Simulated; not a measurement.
# Cd, PBE: a self-consistent calculation at fixed positions

Program: an electronic-structure code (development build), plane waves with its own PAW datasets. The cell is a known structure type with other elements put in, then strained and with its atoms displaced. It was generated, and needn't be a real material.

## Input

Lengths are in Å, energies in eV and positions fractional. Keys for the starting density, mixing and convergence are left out.

```yaml
crystal:
  lattice:
    - [-1.999132, 1.983905, 1.620261]
    - [1.988004, -1.991938, 1.616502]
    - [1.986564, 1.979371, -1.630017]
  atoms:
    - { symbol: Cd, position: [0.012335, 0.990845, 0.069835] }
kpoints:
  mp_grid: { grid: [7, 7, 6], shift: [0.0, 0.5, 0.0] }
magnetization:
  spin_polarized: false
scf:
  occupations: { method: fermi_dirac }
  lower_state_search: "off"
hamiltonian:
  pseudopotentials: { kind: paw }
  xc: pbe
basis:
  ecutwfc: 420
```

## Result

- Free energy: -8254.4042 eV per cell, -8254.4042 eV per atom (its zero depends on the PAW datasets)
- Energy extrapolated to zero smearing: -8254.3972 eV per cell
- Valence electrons: 20
- k-points at the start of the run: 148
- Spin: not polarised

Electrons near each atom are the smooth valence density's integral over a sphere (radii in Å: Cd 1.40). The spheres may overlap, only waves up to 11 Å⁻¹ are summed, and the values aren't ionic charges.

| Atom | Electrons |
|---|---|
| Cd 1 | 18.62 |

Long-wave Fourier components of the smooth valence density, as its integral over the cell times exp(-iG·r), in electrons:

| h k l | d, Å | Re | Im |
|---|---|---|---|
| 1 -1 0 | 2.815 | 12.7 | -1.73 |
| 0 0 1 | 2.797 | 11.6 | -5.43 |
| 1 0 -1 | 2.518 | 11.0 | 4.15 |
| 0 1 -1 | 2.513 | 10.3 | 5.58 |
| 0 1 0 | 2.501 | 11.6 | 0.67 |
| 1 0 0 | 2.501 | 11.6 | -0.90 |
| 1 -1 -1 | 1.987 | 8.76 | 2.75 |
| 1 -1 1 | 1.982 | 7.69 | -4.97 |
| 1 1 -1 | 1.618 | 6.20 | 2.76 |
| 2 -1 -1 | 1.563 | 6.21 | 1.43 |
| 1 0 -2 | 1.560 | 4.42 | 4.55 |
| 1 -2 1 | 1.559 | 5.11 | -3.74 |
| 1 -2 0 | 1.558 | 6.21 | -1.21 |
| 2 -1 0 | 1.557 | 6.18 | -1.33 |

This state isn't known to be the ground state.
